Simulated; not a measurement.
# Cd2Au2Se4Cs2, PBE: a self-consistent calculation at fixed positions

Program: an electronic-structure code (development build), plane waves with its own PAW datasets. The cell is a known structure type with other elements put in, then strained and with its atoms displaced. It was generated, and needn't be a real material.

## Input

Lengths are in Å, energies in eV and positions fractional. Keys for the starting density, mixing and convergence are left out.

```yaml
crystal:
  lattice:
    - [6.677419, -0.099925, -0.040491]
    - [3.445377, -7.347814, 0.132765]
    - [0.037131, 0.131442, -6.10693]
  atoms:
    - { symbol: Cd, position: [0.735163, 0.025125, 0.498312] }
    - { symbol: Cd, position: [0.258208, 0.003025, 0.482306] }
    - { symbol: Au, position: [0.555397, 0.001337, 0.046807] }
    - { symbol: Au, position: [0.991312, 0.994704, 0.020225] }
    - { symbol: Se, position: [0.609268, 0.801035, 0.729381] }
    - { symbol: Se, position: [0.882523, 0.195253, 0.754934] }
    - { symbol: Se, position: [0.399054, 0.204462, 0.288155] }
    - { symbol: Se, position: [0.095168, 0.797489, 0.306199] }
    - { symbol: Cs, position: [0.244624, 0.508275, 0.760906] }
    - { symbol: Cs, position: [0.722734, 0.490141, 0.227011] }
kpoints:
  mp_grid: { grid: [3, 3, 3], shift: [0.5, 0.0, 0.5] }
magnetization:
  spin_polarized: false
scf:
  occupations: { method: fermi_dirac }
  lower_state_search: "off"
hamiltonian:
  pseudopotentials: { kind: paw }
  xc: pbe
basis:
  ecutwfc: 420
```

## Result

- Free energy: -76029.8858 eV per cell, -7602.9886 eV per atom (its zero depends on the PAW datasets)
- Energy extrapolated to zero smearing: -76029.8858 eV per cell
- Valence electrons: 160
- k-points at the start of the run: 14
- Spin: not polarised

Electrons near each atom are the smooth valence density's integral over a sphere (radii in Å: Cd 1.40, Au 1.40, Se 1.40, Cs 1.40). The spheres may overlap, only waves up to 11 Å⁻¹ are summed, and the values aren't ionic charges.

| Atom | Electrons |
|---|---|
| Cd 1 | 18.95 |
| Cd 2 | 18.81 |
| Au 3 | 18.32 |
| Au 4 | 18.15 |
| Se 5 | 15.14 |
| Se 6 | 15.36 |
| Se 7 | 15.79 |
| Se 8 | 15.31 |
| Cs 9 | 6.68 |
| Cs 10 | 6.68 |

Long-wave Fourier components of the smooth valence density, as its integral over the cell times exp(-iG·r), in electrons:

| h k l | d, Å | Re | Im |
|---|---|---|---|
| 0 1 0 | 7.290 | 75.4 | -2.78 |
| 1 1 0 | 6.139 | 2.88 | 10.7 |
| 0 0 1 | 6.102 | -11.4 | -7.81 |
| 1 0 0 | 6.001 | -2.68 | 8.64 |
| 0 1 -1 | 4.781 | -5.67 | 7.02 |
| 0 1 1 | 4.584 | -7.92 | -7.25 |
| 1 0 1 | 4.343 | -17.8 | 12.6 |
| 1 1 -1 | 4.341 | -16.4 | -0.57 |
| 1 1 1 | 4.315 | 21.1 | 4.02 |
| 1 0 -1 | 4.218 | 25.6 | 6.46 |
| 1 2 0 | 3.986 | 2.32 | 5.03 |
| 1 -1 0 | 3.874 | -3.19 | 3.98 |
| 0 2 0 | 3.645 | 24.9 | -4.69 |
| 1 2 -1 | 3.380 | -51.8 | -2.76 |

This state isn't known to be the ground state.
